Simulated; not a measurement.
# Fe2Ti4O8, a composed functional: a self-consistent calculation at fixed positions

Program: an electronic-structure code (development build), plane waves with its own PAW datasets. The cell is a known structure type with other elements put in, at an estimated volume. It was generated, and needn't be a real material.

## Input

Lengths are in Å, energies in eV and positions fractional. Keys for the starting density, mixing and convergence are left out.

```yaml
crystal:
  lattice:
    - [0.0, 4.11654114, 4.11654114]
    - [4.11654114, 0.0, 4.11654114]
    - [4.11654114, 4.11654114, 0.0]
  atoms:
    - { symbol: Fe, position: [0.0, 0.0, 0.0] }
    - { symbol: Fe, position: [0.25, 0.25, 0.25] }
    - { symbol: Ti, position: [0.625, 0.625, 0.625] }
    - { symbol: Ti, position: [0.125, 0.625, 0.625] }
    - { symbol: Ti, position: [0.625, 0.625, 0.125] }
    - { symbol: Ti, position: [0.625, 0.125, 0.625] }
    - { symbol: O, position: [0.3896, 0.3896, 0.3896] }
    - { symbol: O, position: [0.4188, 0.8604, 0.8604] }
    - { symbol: O, position: [0.3896, 0.3896, 0.8312] }
    - { symbol: O, position: [0.8604, 0.4188, 0.8604] }
    - { symbol: O, position: [0.8312, 0.3896, 0.3896] }
    - { symbol: O, position: [0.8604, 0.8604, 0.8604] }
    - { symbol: O, position: [0.3896, 0.8312, 0.3896] }
    - { symbol: O, position: [0.8604, 0.8604, 0.4188] }
kpoints:
  mp_grid: { grid: [4, 4, 4], shift: [0.0, 0.0, 0.0] }
magnetization:
  spin_polarized: false
scf:
  occupations: { method: fermi_dirac }
  lower_state_search: "off"
hamiltonian:
  pseudopotentials: { kind: paw }
  xc: { exchange: r2scan, correlation: pbesol }
basis:
  ecutwfc: 500
```

## Result

- Free energy: -23581.9851 eV per cell, -1684.4275 eV per atom (its zero depends on the PAW datasets)
- Energy extrapolated to zero smearing: -23581.7115 eV per cell
- Valence electrons: 128
- k-points at the start of the run: 8
- Spin: not polarised

Electrons near each atom are the smooth valence density's integral over a sphere (radii in Å: Fe 1.40, Ti 1.40, O 0.95). The spheres may overlap, only waves up to 11 Å⁻¹ are summed, and the values aren't ionic charges.

| Atom | Electrons |
|---|---|
| Fe 1 | 15.85 |
| Fe 2 | 15.85 |
| Ti 3 | 12.30 |
| Ti 4 | 12.30 |
| Ti 5 | 12.30 |
| Ti 6 | 12.30 |
| O 7 | 5.91 |
| O 8 | 5.91 |
| O 9 | 5.91 |
| O 10 | 5.91 |
| O 11 | 5.91 |
| O 12 | 5.91 |
| O 13 | 5.91 |
| O 14 | 5.91 |

Long-wave Fourier components of the smooth valence density, as its integral over the cell times exp(-iG·r), in electrons:

| h k l | d, Å | Re | Im |
|---|---|---|---|
| 0 0 1 | 4.753 | -3.79 | 3.79 |
| 0 1 0 | 4.753 | -3.79 | 3.79 |
| 1 0 0 | 4.753 | -3.79 | 3.79 |
| 1 1 1 | 4.753 | -3.79 | -3.79 |
| 0 1 -1 | 2.911 | 23.7 | 0.00 |
| 1 0 -1 | 2.911 | 23.7 | 0.00 |
| 1 1 2 | 2.911 | 23.7 | 0.00 |
| 1 2 1 | 2.911 | 23.7 | 0.00 |
| 1 -1 0 | 2.911 | 23.7 | 0.00 |
| 2 1 1 | 2.911 | 23.7 | 0.00 |
| 0 1 2 | 2.482 | 17.8 | 17.8 |
| 0 2 1 | 2.482 | 17.8 | 17.8 |
| 1 0 2 | 2.482 | 17.8 | 17.8 |
| 1 1 -1 | 2.482 | 17.8 | -17.8 |

This state isn't known to be the ground state.
